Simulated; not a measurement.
# Cs2NbCl6, PBEsol: a self-consistent calculation at fixed positions

Program: an electronic-structure code (development build), plane waves with its own PAW datasets. The cell is a known structure type with other elements put in, at an estimated volume. It was generated, and needn't be a real material.

## Input

Lengths are in Å, energies in eV and positions fractional. Keys for the starting density, mixing and convergence are left out.

```yaml
crystal:
  lattice:
    - [0.0, 5.081608, 5.081608]
    - [5.081608, 0.0, 5.081608]
    - [5.081608, 5.081608, 0.0]
  atoms:
    - { symbol: Cs, position: [0.25, 0.25, 0.25] }
    - { symbol: Cs, position: [0.75, 0.75, 0.75] }
    - { symbol: Nb, position: [0.0, 0.0, 0.0] }
    - { symbol: Cl, position: [0.7669, 0.2331, 0.2331] }
    - { symbol: Cl, position: [0.2331, 0.7669, 0.2331] }
    - { symbol: Cl, position: [0.2331, 0.7669, 0.7669] }
    - { symbol: Cl, position: [0.7669, 0.2331, 0.7669] }
    - { symbol: Cl, position: [0.2331, 0.2331, 0.7669] }
    - { symbol: Cl, position: [0.7669, 0.7669, 0.2331] }
kpoints:
  mp_grid: { grid: [3, 3, 3], shift: [0.0, 0.0, 0.0] }
magnetization:
  spin_polarized: false
scf:
  occupations: { method: fermi_dirac }
  lower_state_search: "off"
hamiltonian:
  pseudopotentials: { kind: paw }
  xc: pbesol
total_charge: 2
basis:
  ecutwfc: 420
```

## Result

- Free energy: -22054.9499 eV per cell, -2450.5500 eV per atom (its zero depends on the PAW datasets)
- Energy extrapolated to zero smearing: -22054.8185 eV per cell
- Valence electrons: 71
- k-points at the start of the run: 4
- Spin: not polarised

Electrons near each atom are the smooth valence density's integral over a sphere (radii in Å: Cs 1.40, Nb 1.40, Cl 1.28). The spheres may overlap, only waves up to 11 Å⁻¹ are summed, and the values aren't ionic charges.

| Atom | Electrons |
|---|---|
| Cs 1 | 6.64 |
| Cs 2 | 6.64 |
| Nb 3 | 11.26 |
| Cl 4 | 6.11 |
| Cl 5 | 6.11 |
| Cl 6 | 6.11 |
| Cl 7 | 6.11 |
| Cl 8 | 6.11 |
| Cl 9 | 6.11 |

Long-wave Fourier components of the smooth valence density, as its integral over the cell times exp(-iG·r), in electrons:

| h k l | d, Å | Re | Im |
|---|---|---|---|
| 0 0 1 | 5.868 | 14.1 | 0.00 |
| 0 1 0 | 5.868 | 14.1 | 0.00 |
| 1 0 0 | 5.868 | 14.1 | 0.00 |
| 1 1 1 | 5.868 | 14.1 | 0.00 |
| 0 1 1 | 5.082 | 9.18 | 0.00 |
| 1 0 1 | 5.082 | 9.18 | 0.00 |
| 1 1 0 | 5.082 | 9.18 | 0.00 |
| 0 1 -1 | 3.593 | 7.83 | 0.00 |
| 1 0 -1 | 3.593 | 7.83 | 0.00 |
| 1 1 2 | 3.593 | 7.83 | 0.00 |
| 1 2 1 | 3.593 | 7.83 | 0.00 |
| 1 -1 0 | 3.593 | 7.83 | 0.00 |
| 2 1 1 | 3.593 | 7.83 | 0.00 |
| 0 1 2 | 3.064 | 5.94 | 0.00 |

This state isn't known to be the ground state.
